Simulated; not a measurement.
# ZrMn3N, r2SCAN: a self-consistent calculation at fixed positions

Program: an electronic-structure code (development build), plane waves with its own PAW datasets. The cell is a known structure type with other elements put in, at an estimated volume. It was generated, and needn't be a real material.

## Input

Lengths are in Å, energies in eV and positions fractional. Keys for the starting density, mixing and convergence are left out.

```yaml
crystal:
  lattice:
    - [4.072485, 0.0, 0.0]
    - [0.0, 4.072485, 0.0]
    - [0.0, 0.0, 4.072485]
  atoms:
    - { symbol: Zr, position: [0.0, 0.0, 0.0] }
    - { symbol: Mn, position: [0.0, 0.5, 0.5] }
    - { symbol: Mn, position: [0.5, 0.0, 0.5] }
    - { symbol: Mn, position: [0.5, 0.5, 0.0] }
    - { symbol: "N", position: [0.5, 0.5, 0.5] }
kpoints:
  mp_grid: { grid: [5, 5, 5], shift: [0.0, 0.0, 0.0] }
magnetization:
  spin_polarized: false
scf:
  occupations: { method: fermi_dirac, width: 0.0265 }
  lower_state_search: "off"
hamiltonian:
  pseudopotentials: { kind: paw }
  xc: r2scan
basis:
  ecutwfc: 500
```

## Result

- Free energy: -16290.7799 eV per cell, -3258.1560 eV per atom (its zero depends on the PAW datasets)
- Energy extrapolated to zero smearing: -16290.7723 eV per cell
- Valence electrons: 62
- k-points at the start of the run: 10
- Spin: not polarised

Electrons near each atom are the smooth valence density's integral over a sphere (radii in Å: Zr 1.40, Mn 1.40, N 1.02). The spheres may overlap, only waves up to 11 Å⁻¹ are summed, and the values aren't ionic charges.

| Atom | Electrons |
|---|---|
| Zr 1 | 9.96 |
| Mn 2 | 14.75 |
| Mn 3 | 14.75 |
| Mn 4 | 14.75 |
| N 5 | 4.95 |

Long-wave Fourier components of the smooth valence density, as its integral over the cell times exp(-iG·r), in electrons:

| h k l | d, Å | Re | Im |
|---|---|---|---|
| 0 0 1 | 4.072 | -8.14 | 0.00 |
| 0 1 0 | 4.072 | -8.14 | 0.00 |
| 1 0 0 | 4.072 | -8.14 | 0.00 |
| 0 1 1 | 2.880 | -1.45 | 0.00 |
| 0 1 -1 | 2.880 | -1.45 | 0.00 |
| 1 0 1 | 2.880 | -1.45 | 0.00 |
| 1 0 -1 | 2.880 | -1.45 | 0.00 |
| 1 1 0 | 2.880 | -1.45 | 0.00 |
| 1 -1 0 | 2.880 | -1.45 | 0.00 |
| 1 1 1 | 2.351 | 27.6 | 0.00 |
| 1 1 -1 | 2.351 | 27.6 | 0.00 |
| 1 -1 1 | 2.351 | 27.6 | 0.00 |
| 1 -1 -1 | 2.351 | 27.6 | 0.00 |
| 0 0 2 | 2.036 | 28.2 | 0.00 |

This state isn't known to be the ground state.
